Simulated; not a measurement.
# Co3Zr2S7, PBE: a self-consistent calculation at fixed positions

Program: an electronic-structure code (development build), plane waves with its own PAW datasets. The cell is a known structure type with other elements put in, at an estimated volume. It was generated, and needn't be a real material.

## Input

Lengths are in Å, energies in eV and positions fractional. Keys for the starting density, mixing and convergence are left out.

```yaml
crystal:
  lattice:
    - [0.0, 4.515088, 0.0]
    - [4.515088, 0.0, 0.0]
    - [2.257544, 2.257544, -11.518294]
  atoms:
    - { symbol: Co, position: [0.0, 0.0, 0.0] }
    - { symbol: Co, position: [0.1818, 0.1818, 0.6364] }
    - { symbol: Co, position: [0.8182, 0.8182, 0.3636] }
    - { symbol: Zr, position: [0.40042, 0.40042, 0.19916] }
    - { symbol: Zr, position: [0.59958, 0.59958, 0.80084] }
    - { symbol: S, position: [0.9048, 0.4048, 0.1904] }
    - { symbol: S, position: [0.4048, 0.9048, 0.1904] }
    - { symbol: S, position: [0.0952, 0.5952, 0.8096] }
    - { symbol: S, position: [0.5952, 0.0952, 0.8096] }
    - { symbol: S, position: [0.3023, 0.3023, 0.3954] }
    - { symbol: S, position: [0.6977, 0.6977, 0.6046] }
    - { symbol: S, position: [0.5, 0.5, 0.0] }
kpoints:
  mp_grid: { grid: [4, 4, 2], shift: [0.5, 0.5, 0.5] }
magnetization:
  spin_polarized: false
scf:
  occupations: { method: fermi_dirac, width: 0.1022 }
  lower_state_search: "off"
hamiltonian:
  pseudopotentials: { kind: paw }
  xc: pbe
basis:
  ecutwfc: 420
```

## Result

- Free energy: -30051.9333 eV per cell, -2504.3278 eV per atom (its zero depends on the PAW datasets)
- Energy extrapolated to zero smearing: -30051.4716 eV per cell
- Valence electrons: 117
- k-points at the start of the run: 10
- Spin: not polarised

Electrons near each atom are the smooth valence density's integral over a sphere (radii in Å: Co 1.39, Zr 1.40, S 1.32). The spheres may overlap, only waves up to 11 Å⁻¹ are summed, and the values aren't ionic charges.

| Atom | Electrons |
|---|---|
| Co 1 | 15.71 |
| Co 2 | 15.71 |
| Co 3 | 15.71 |
| Zr 4 | 11.12 |
| Zr 5 | 11.12 |
| S 6 | 5.61 |
| S 7 | 5.61 |
| S 8 | 5.61 |
| S 9 | 5.61 |
| S 10 | 5.27 |
| S 11 | 5.27 |
| S 12 | 5.55 |

Long-wave Fourier components of the smooth valence density, as its integral over the cell times exp(-iG·r), in electrons:

| h k l | d, Å | Re | Im |
|---|---|---|---|
| 0 0 1 | 11.518 | 6.94 | 0.00 |
| 0 0 2 | 5.759 | -11.2 | 0.00 |
| 0 1 0 | 4.431 | 6.07 | 0.00 |
| 0 1 1 | 4.431 | 6.07 | 0.00 |
| 1 0 0 | 4.431 | 6.07 | 0.00 |
| 1 0 1 | 4.431 | 6.07 | 0.00 |
| 0 1 2 | 3.892 | -5.70 | 0.00 |
| 0 1 -1 | 3.892 | -5.70 | 0.00 |
| 1 0 2 | 3.892 | -5.70 | 0.00 |
| 1 0 -1 | 3.892 | -5.70 | 0.00 |
| 0 0 3 | 3.839 | 18.1 | 0.00 |
| 0 1 3 | 3.225 | 38.9 | 0.00 |
| 0 1 -2 | 3.225 | 38.9 | 0.00 |
| 1 0 3 | 3.225 | 38.9 | 0.00 |

This state isn't known to be the ground state.
